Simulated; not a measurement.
# Si2Os2Co, a composed functional: a self-consistent calculation at fixed positions

Program: an electronic-structure code (development build), plane waves with its own PAW datasets. The cell is a known structure type with other elements put in, then strained and with its atoms displaced. It was generated, and needn't be a real material.

## Input

Lengths are in Å, energies in eV and positions fractional. Keys for the starting density, mixing and convergence are left out.

```yaml
crystal:
  lattice:
    - [0.011944, 3.809808, 0.004308]
    - [3.836229, 0.011944, 0.00029]
    - [1.923746, 1.905828, -4.487679]
  atoms:
    - { symbol: Si, position: [0.384449, 0.330301, 0.253135] }
    - { symbol: Si, position: [0.588283, 0.673435, 0.757335] }
    - { symbol: Os, position: [0.780596, 0.277019, 0.482631] }
    - { symbol: Os, position: [0.2102, 0.661264, 0.552707] }
    - { symbol: Co, position: [0.99639, 0.029036, 0.026953] }
kpoints:
  mp_grid: { grid: [5, 5, 4], shift: [0.0, 0.5, 0.5] }
magnetization:
  spin_polarized: false
scf:
  occupations: { method: fermi_dirac }
  lower_state_search: "off"
hamiltonian:
  pseudopotentials: { kind: paw }
  xc:
    exchange: { pbe: { weight: 1.0, kappa: 0.639, mu: 0.1725 } }
    correlation: { pbe: { weight: 1.0, beta: 0.0306 } }
basis:
  ecutwfc: 420
```

## Result

- Free energy: -29052.0498 eV per cell, -5810.4100 eV per atom (its zero depends on the PAW datasets)
- Energy extrapolated to zero smearing: -29051.9494 eV per cell
- Valence electrons: 57
- k-points at the start of the run: 50
- Spin: not polarised

Electrons near each atom are the smooth valence density's integral over a sphere (radii in Å: Si 1.40, Os 1.40, Co 1.39). The spheres may overlap, only waves up to 11 Å⁻¹ are summed, and the values aren't ionic charges.

| Atom | Electrons |
|---|---|
| Si 1 | 4.91 |
| Si 2 | 5.10 |
| Os 3 | 15.84 |
| Os 4 | 15.79 |
| Co 5 | 16.42 |

Long-wave Fourier components of the smooth valence density, as its integral over the cell times exp(-iG·r), in electrons:

| h k l | d, Å | Re | Im |
|---|---|---|---|
| 0 0 1 | 4.490 | -9.30 | 0.19 |
| 0 1 0 | 3.528 | 4.37 | -3.92 |
| 0 1 1 | 3.528 | 12.8 | -4.31 |
| 1 0 0 | 3.510 | 15.6 | 0.22 |
| 1 0 1 | 3.504 | 11.4 | -2.10 |
| 1 1 1 | 2.712 | -2.30 | -5.54 |
| 1 -1 0 | 2.695 | -2.78 | 5.31 |
| 0 1 -1 | 2.360 | 18.8 | 2.10 |
| 0 1 2 | 2.360 | 11.0 | -5.56 |
| 1 0 -1 | 2.356 | 5.57 | 1.38 |
| 1 0 2 | 2.351 | 8.20 | -2.80 |
| 1 1 0 | 2.323 | 21.2 | 0.70 |
| 1 1 2 | 2.319 | 22.6 | -5.15 |
| 1 -1 -1 | 2.312 | 23.3 | 3.24 |

This state isn't known to be the ground state.
